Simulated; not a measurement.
# Mg2Cu4O6, a composed functional: a self-consistent calculation at fixed positions

Program: an electronic-structure code (development build), plane waves with its own PAW datasets. The cell matches entry 2002199 of the Crystallography Open Database, at 1.036 times its volume per atom.

## Input

Lengths are in Å, energies in eV and positions fractional. Keys for the starting density, mixing and convergence are left out.

```yaml
crystal:
  lattice:
    - [4.047497, 0.0, 0.0]
    - [0.0, 9.461025, 0.0]
    - [0.0, 0.0, 3.227879]
  atoms:
    - { symbol: Mg, position: [0.25, 0.25, 0.369] }
    - { symbol: Mg, position: [0.75, 0.75, 0.631] }
    - { symbol: Cu, position: [0.75, 0.086, 0.82] }
    - { symbol: Cu, position: [0.75, 0.414, 0.82] }
    - { symbol: Cu, position: [0.25, 0.914, 0.18] }
    - { symbol: Cu, position: [0.25, 0.586, 0.18] }
    - { symbol: O, position: [0.75, 0.25, 0.453] }
    - { symbol: O, position: [0.25, 0.75, 0.547] }
    - { symbol: O, position: [0.25, 0.094, 0.869] }
    - { symbol: O, position: [0.25, 0.406, 0.869] }
    - { symbol: O, position: [0.75, 0.906, 0.131] }
    - { symbol: O, position: [0.75, 0.594, 0.131] }
kpoints:
  mp_grid: { grid: [5, 2, 6], shift: [0.5, 0.0, 0.5] }
magnetization:
  spin_polarized: false
scf:
  occupations: { method: methfessel_paxton, width: 0.149 }
  lower_state_search: "off"
hamiltonian:
  pseudopotentials: { kind: paw }
  xc: { exchange: r2scan, correlation: pbe }
basis:
  ecutwfc: 500
```

## Result

- Free energy: -33788.4417 eV per cell, -2815.7035 eV per atom (its zero depends on the PAW datasets)
- Energy extrapolated to zero smearing: -33788.4384 eV per cell
- Valence electrons: 132
- k-points at the start of the run: 18
- Spin: not polarised

Electrons near each atom are the smooth valence density's integral over a sphere (radii in Å: Mg 1.40, Cu 1.40, O 0.95). The spheres may overlap, only waves up to 11 Å⁻¹ are summed, and the values aren't ionic charges.

| Atom | Electrons |
|---|---|
| Mg 1 | 9.50 |
| Mg 2 | 9.50 |
| Cu 3 | 18.87 |
| Cu 4 | 18.87 |
| Cu 5 | 18.87 |
| Cu 6 | 18.87 |
| O 7 | 5.75 |
| O 8 | 5.75 |
| O 9 | 5.72 |
| O 10 | 5.72 |
| O 11 | 5.72 |
| O 12 | 5.72 |

Long-wave Fourier components of the smooth valence density, as its integral over the cell times exp(-iG·r), in electrons:

| h k l | d, Å | Re | Im |
|---|---|---|---|
| 0 2 0 | 4.731 | 12.2 | 0.00 |
| 1 1 0 | 3.721 | 15.8 | 0.00 |
| 1 -1 0 | 3.721 | -15.8 | 0.00 |
| 0 0 1 | 3.228 | 19.2 | 0.00 |
| 0 1 1 | 3.055 | 21.4 | 0.00 |
| 0 1 -1 | 3.055 | -21.4 | 0.00 |
| 0 2 1 | 2.666 | 32.2 | 0.00 |
| 0 2 -1 | 2.666 | 32.2 | 0.00 |
| 1 0 1 | 2.524 | -43.9 | 0.00 |
| 1 0 -1 | 2.524 | 43.9 | 0.00 |
| 1 3 0 | 2.488 | 42.7 | 0.00 |
| 1 -3 0 | 2.488 | -42.7 | 0.00 |
| 1 1 1 | 2.438 | 7.11 | 0.00 |
| 1 1 -1 | 2.438 | 7.11 | 0.00 |

This state isn't known to be the ground state.
